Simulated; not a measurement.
# ZnSb4Mo2, PBE: a self-consistent calculation at fixed positions

Program: an electronic-structure code (development build), plane waves with its own PAW datasets. The cell is a known structure type with other elements put in, at an estimated volume. It was generated, and needn't be a real material.

## Input

Lengths are in Å, energies in eV and positions fractional. Keys for the starting density, mixing and convergence are left out.

```yaml
crystal:
  lattice:
    - [0.0, 3.582373, 0.0]
    - [4.038975, -1.791187, 5.643161]
    - [3.116479, 0.0, -5.643161]
  atoms:
    - { symbol: Zn, position: [0.0, 0.0, 0.0] }
    - { symbol: Sb, position: [0.3622, 0.7244, 0.0228] }
    - { symbol: Sb, position: [0.6378, 0.2756, 0.9772] }
    - { symbol: Sb, position: [0.1045, 0.209, 0.4411] }
    - { symbol: Sb, position: [0.8955, 0.791, 0.5589] }
    - { symbol: Mo, position: [0.2569, 0.5138, 0.3095] }
    - { symbol: Mo, position: [0.7431, 0.4862, 0.6905] }
kpoints:
  mp_grid: { grid: [5, 3, 3], shift: [0.5, 0.0, 0.0] }
magnetization:
  spin_polarized: false
scf:
  occupations: { method: cold, width: 0.021 }
  lower_state_search: "off"
hamiltonian:
  pseudopotentials: { kind: paw }
  xc: pbe
basis:
  ecutwfc: 420
```

## Result

- Free energy: -39167.0383 eV per cell, -5595.2912 eV per atom (its zero depends on the PAW datasets)
- Energy extrapolated to zero smearing: -39167.0383 eV per cell
- Valence electrons: 100
- k-points at the start of the run: 23
- Spin: not polarised

Electrons near each atom are the smooth valence density's integral over a sphere (radii in Å: Zn 1.40, Sb 1.40, Mo 1.40). The spheres may overlap, only waves up to 11 Å⁻¹ are summed, and the values aren't ionic charges.

| Atom | Electrons |
|---|---|
| Zn 1 | 11.59 |
| Sb 2 | 13.28 |
| Sb 3 | 13.28 |
| Sb 4 | 13.39 |
| Sb 5 | 13.39 |
| Mo 6 | 12.87 |
| Mo 7 | 12.87 |

Long-wave Fourier components of the smooth valence density, as its integral over the cell times exp(-iG·r), in electrons:

| h k l | d, Å | Re | Im |
|---|---|---|---|
| 0 1 0 | 6.264 | -10.7 | 0.00 |
| 0 0 1 | 5.819 | 3.50 | 0.00 |
| 0 1 -1 | 5.643 | 12.5 | 0.00 |
| 0 1 1 | 3.566 | 5.07 | 0.00 |
| 0 2 -1 | 3.445 | 7.40 | 0.00 |
| 1 0 0 | 3.444 | 11.0 | 0.00 |
| 1 -1 0 | 3.444 | 11.0 | 0.00 |
| 0 1 -2 | 3.221 | 4.98 | 0.00 |
| 0 2 0 | 3.132 | -8.97 | 0.00 |
| 1 0 -1 | 3.131 | 4.68 | 0.00 |
| 1 -1 1 | 3.131 | 4.68 | 0.00 |
| 0 0 2 | 2.909 | 26.6 | 0.00 |
| 0 2 -2 | 2.822 | -34.1 | 0.00 |
| 1 0 1 | 2.821 | -33.9 | 0.00 |

This state isn't known to be the ground state.
